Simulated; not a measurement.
# F10Li4Mn2Cl, PBE +U: a self-consistent calculation at fixed positions

Program: an electronic-structure code (development build), plane waves with its own PAW datasets. The cell is a crystal's, with a point defect. It was generated, and needn't be a real material.

## Input

Lengths are in Å, energies in eV and positions fractional. Keys for the starting density, mixing and convergence are left out.

```yaml
crystal:
  lattice:
    - [0.021779, 5.372742, 0.023969]
    - [5.323894, -2.664328, -0.011148]
    - [2.97927, -0.020913, -7.198493]
  atoms:
    - { symbol: F, position: [0.203716, 0.974104, 0.748086] }
    - { symbol: F, position: [0.808322, 0.991169, 0.212507] }
    - { symbol: F, position: [0.056596, 0.38033, 0.854429] }
    - { symbol: F, position: [0.615177, 0.610026, 0.659625] }
    - { symbol: F, position: [0.930084, 0.614912, 0.155213] }
    - { symbol: F, position: [0.34217, 0.328123, 0.383892] }
    - { symbol: Li, position: [0.649632, 0.282501, 0.721064] }
    - { symbol: Li, position: [0.35583, 0.710745, 0.766898] }
    - { symbol: Li, position: [0.376843, 0.747659, 0.254361] }
    - { symbol: Li, position: [0.611891, 0.268983, 0.245575] }
    - { symbol: Mn, position: [0.951571, 0.984041, 0.006048], spin: 4.5 }
    - { symbol: Mn, position: [0.988756, 0.978904, 0.525883], spin: 4.5 }
    - { symbol: F, position: [0.366232, 0.145574, 0.067845] }
    - { symbol: F, position: [0.209117, 0.8046, 0.444419] }
    - { symbol: F, position: [0.618116, 0.842816, 0.937819] }
    - { symbol: F, position: [0.814601, 0.180121, 0.529084] }
    - { symbol: Cl, position: [0.856981, 0.590055, 0.3894] }
kpoints:
  mp_grid: { grid: [4, 4, 3], shift: [0.0, 0.0, 0.0] }
magnetization:
  spin_polarized: true
scf:
  occupations: { method: fermi_dirac }
hamiltonian:
  pseudopotentials: { kind: paw }
  xc: pbe
  hubbard:
    sites: [{ species: Mn, l: d, u_eff: 3.63 }]
    projectors: all-electron-ortho-atomic
basis:
  ecutwfc: 420
```

## Result

- Free energy: -17783.8519 eV per cell, -1046.1089 eV per atom (its zero depends on the PAW datasets)
- Energy extrapolated to zero smearing: -17783.7885 eV per cell
- Valence electrons: 119
- k-points at the start of the run: 26
- Spin: collinear
- Total spin moment of the cell: about 7.1 μB

Electrons near each atom are the smooth valence density's integral over a sphere (radii in Å: F 0.96, Li 1.40, Mn 1.40, Cl 1.28). The spheres may overlap, only waves up to 11 Å⁻¹ are summed, and the values aren't ionic charges. The spin moments are the program's own, from other spheres that don't overlap.

| Atom | Electrons | Spin moment, μB |
|---|---|---|
| F 1 | 6.71 | 0.04 |
| F 2 | 6.78 | 0.04 |
| F 3 | 6.72 | 0.03 |
| F 4 | 6.70 | -0.05 |
| F 5 | 6.75 | -0.25 |
| F 6 | 6.70 | -0.06 |
| Li 7 | 2.86 | 0.00 |
| Li 8 | 3.48 | 0.00 |
| Li 9 | 2.87 | 0.00 |
| Li 10 | 3.21 | 0.00 |
| Mn 11 | 14.97 | 3.42 |
| Mn 12 | 14.50 | 3.67 |
| F 13 | 6.68 | -0.03 |
| F 14 | 6.72 | -0.24 |
| F 15 | 6.76 | 0.01 |
| F 16 | 6.76 | -0.04 |
| Cl 17 | 6.45 | -0.62 |

Long-wave Fourier components of the smooth valence density, as its integral over the cell times exp(-iG·r), in electrons:

| h k l | d, Å | Re | Im |
|---|---|---|---|
| 0 0 1 | 7.199 | -4.55 | -2.25 |
| 0 1 1 | 5.070 | 6.18 | 1.31 |
| 0 1 0 | 4.929 | 26.7 | 5.68 |
| 1 0 0 | 4.739 | 24.0 | 6.91 |
| 1 -1 0 | 4.696 | 21.9 | -3.63 |
| 1 -1 -1 | 4.327 | 8.49 | 6.37 |
| 1 0 1 | 4.323 | 2.01 | 0.35 |
| 1 0 -1 | 3.673 | -5.94 | 4.09 |
| 0 1 2 | 3.646 | 24.8 | -11.0 |
| 1 -1 1 | 3.630 | -6.61 | 9.14 |
| 0 0 2 | 3.599 | 16.2 | -1.23 |
| 0 1 -1 | 3.492 | 6.24 | -0.30 |
| 1 -1 -2 | 3.161 | 25.0 | 11.5 |
| 1 0 2 | 3.145 | 30.3 | 2.00 |

This state isn't known to be the ground state.
